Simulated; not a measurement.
# Rh2SnMn, a composed functional: a self-consistent calculation at fixed positions

Program: an electronic-structure code (development build), plane waves with its own PAW datasets. The cell is a known structure type with other elements put in, then strained and with its atoms displaced. It was generated, and needn't be a real material.

## Input

Lengths are in Å, energies in eV and positions fractional. Keys for the starting density, mixing and convergence are left out.

```yaml
crystal:
  lattice:
    - [0.008907, 3.171034, 3.171587]
    - [3.243839, -0.011315, 3.191808]
    - [3.19414, 3.141555, 0.038385]
  atoms:
    - { symbol: Rh, position: [0.223309, 0.232293, 0.186644], spin: 1.0 }
    - { symbol: Rh, position: [0.819914, 0.702835, 0.75629], spin: 1.0 }
    - { symbol: Sn, position: [0.55078, 0.485686, 0.467124] }
    - { symbol: Mn, position: [0.023872, 0.012362, 0.960824], spin: -4.5 }
kpoints:
  mp_grid: { grid: [3, 3, 3], shift: [0, 0, 0] }
magnetization:
  spin_polarized: true
scf:
  occupations: { method: fermi_dirac }
hamiltonian:
  pseudopotentials: { kind: paw }
  xc:
    exchange: pbe
    correlation: pbe
    exx: { coeff: 0.166, omega: 0.117 }
basis:
  ecutwfc: 420
```

## Result

The hybrid ran on the mesh above. Its free energy and density were then corrected to a 5×5×5 mesh, by adding the change that a PBE run showed between the two meshes.

- Free energy: -22734.9284 eV per cell, -5683.7321 eV per atom (its zero depends on the PAW datasets)
- Valence electrons: 63
- k-points at the start of the run: 14
- Spin: collinear
- Total spin moment of the cell: about -4.5 μB

Electrons near each atom are the smooth valence density's integral over a sphere (radii in Å: Rh 1.40, Sn 1.40, Mn 1.40). The spheres may overlap, only waves up to 11 Å⁻¹ are summed, and the values aren't ionic charges. The spin moments are the program's own, from other spheres that don't overlap.

| Atom | Electrons | Spin moment, μB |
|---|---|---|
| Rh 1 | 16.50 | -0.21 |
| Rh 2 | 16.43 | -0.20 |
| Sn 3 | 12.51 | 0.02 |
| Mn 4 | 14.30 | -3.95 |

Long-wave Fourier components of the smooth valence density, as its integral over the cell times exp(-iG·r), in electrons:

| h k l | d, Å | Re | Im |
|---|---|---|---|
| 0 1 0 | 3.702 | -0.27 | -2.24 |
| 1 1 1 | 3.685 | -8.11 | -2.15 |
| 1 0 0 | 3.671 | 9.79 | 0.24 |
| 0 0 1 | 3.626 | 7.21 | 1.82 |
| 0 1 1 | 3.214 | -2.06 | -4.13 |
| 1 1 0 | 3.162 | -3.23 | -5.89 |
| 1 0 1 | 3.162 | -0.34 | -0.78 |
| 1 2 1 | 2.275 | 28.1 | 6.48 |
| 1 -1 0 | 2.269 | 27.9 | -7.93 |
| 2 1 1 | 2.242 | 25.5 | -1.81 |
| 1 1 2 | 2.240 | 25.3 | 8.43 |
| 1 0 -1 | 2.233 | 27.7 | -11.0 |
| 0 1 -1 | 2.229 | 28.7 | -2.98 |
| 0 2 1 | 1.948 | 2.24 | -1.49 |

This state isn't known to be the ground state.
